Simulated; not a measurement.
# Au2Yb2Sb2, r2SCAN: a self-consistent calculation at fixed positions

Program: an electronic-structure code (development build), plane waves with its own PAW datasets. The cell matches entry 1510288 of the Crystallography Open Database, at 1.008 times its volume per atom.

## Input

Lengths are in Å, energies in eV and positions fractional. Keys for the starting density, mixing and convergence are left out.

```yaml
crystal:
  lattice:
    - [4.64899725, 0.0, 0.0]
    - [-2.32449862, 4.02615352, 0.0]
    - [0.0, 0.0, 7.7482285]
  atoms:
    - { symbol: Au, position: [0.3333, 0.6667, 0.0462] }
    - { symbol: Au, position: [0.6666, 0.3333, 0.5462] }
    - { symbol: Yb, position: [0.0, 0.0, 0.25] }
    - { symbol: Yb, position: [0.0, 0.0, 0.75] }
    - { symbol: Sb, position: [0.3333, 0.6667, 0.4733] }
    - { symbol: Sb, position: [0.6666, 0.3333, 0.9733] }
kpoints:
  mp_grid: { grid: [5, 5, 3], shift: [0.0, 0.0, 0.5] }
magnetization:
  spin_polarized: false
scf:
  occupations: { method: methfessel_paxton, width: 0.0606 }
  lower_state_search: standard
hamiltonian:
  pseudopotentials: { kind: paw }
  xc: r2scan
basis:
  ecutwfc: 500
```

## Result

- Free energy: -66942.3321 eV per cell, -11157.0554 eV per atom (its zero depends on the PAW datasets)
- Energy extrapolated to zero smearing: -66942.3316 eV per cell
- Valence electrons: 116
- k-points at the start of the run: 24
- Spin: not polarised

Electrons near each atom are the smooth valence density's integral over a sphere (radii in Å: Au 1.40, Yb 1.40, Sb 1.40). The spheres may overlap, only waves up to 11 Å⁻¹ are summed, and the values aren't ionic charges.

| Atom | Electrons |
|---|---|
| Au 1 | 17.96 |
| Au 2 | 17.96 |
| Yb 3 | 22.03 |
| Yb 4 | 22.03 |
| Sb 5 | 13.25 |
| Sb 6 | 13.25 |

Long-wave Fourier components of the smooth valence density, as its integral over the cell times exp(-iG·r), in electrons:

| h k l | d, Å | Re | Im |
|---|---|---|---|
| 0 1 0 | 4.026 | 12.6 | 0.00 |
| 1 0 0 | 4.026 | 12.6 | -0.01 |
| 1 -1 0 | 4.026 | 12.6 | -0.01 |
| 0 0 2 | 3.874 | 6.28 | -8.45 |
| 0 1 1 | 3.573 | 9.63 | 4.95 |
| 0 1 -1 | 3.573 | -9.63 | 4.95 |
| 1 0 1 | 3.573 | -9.63 | -4.95 |
| 1 0 -1 | 3.573 | 9.63 | -4.95 |
| 1 -1 1 | 3.573 | 9.63 | 4.95 |
| 1 -1 -1 | 3.573 | -9.63 | 4.95 |
| 0 1 2 | 2.792 | -48.5 | 3.22 |
| 0 1 -2 | 2.792 | -48.5 | -3.22 |
| 1 0 2 | 2.792 | -48.5 | 3.21 |
| 1 0 -2 | 2.792 | -48.5 | -3.23 |

This state isn't known to be the ground state.
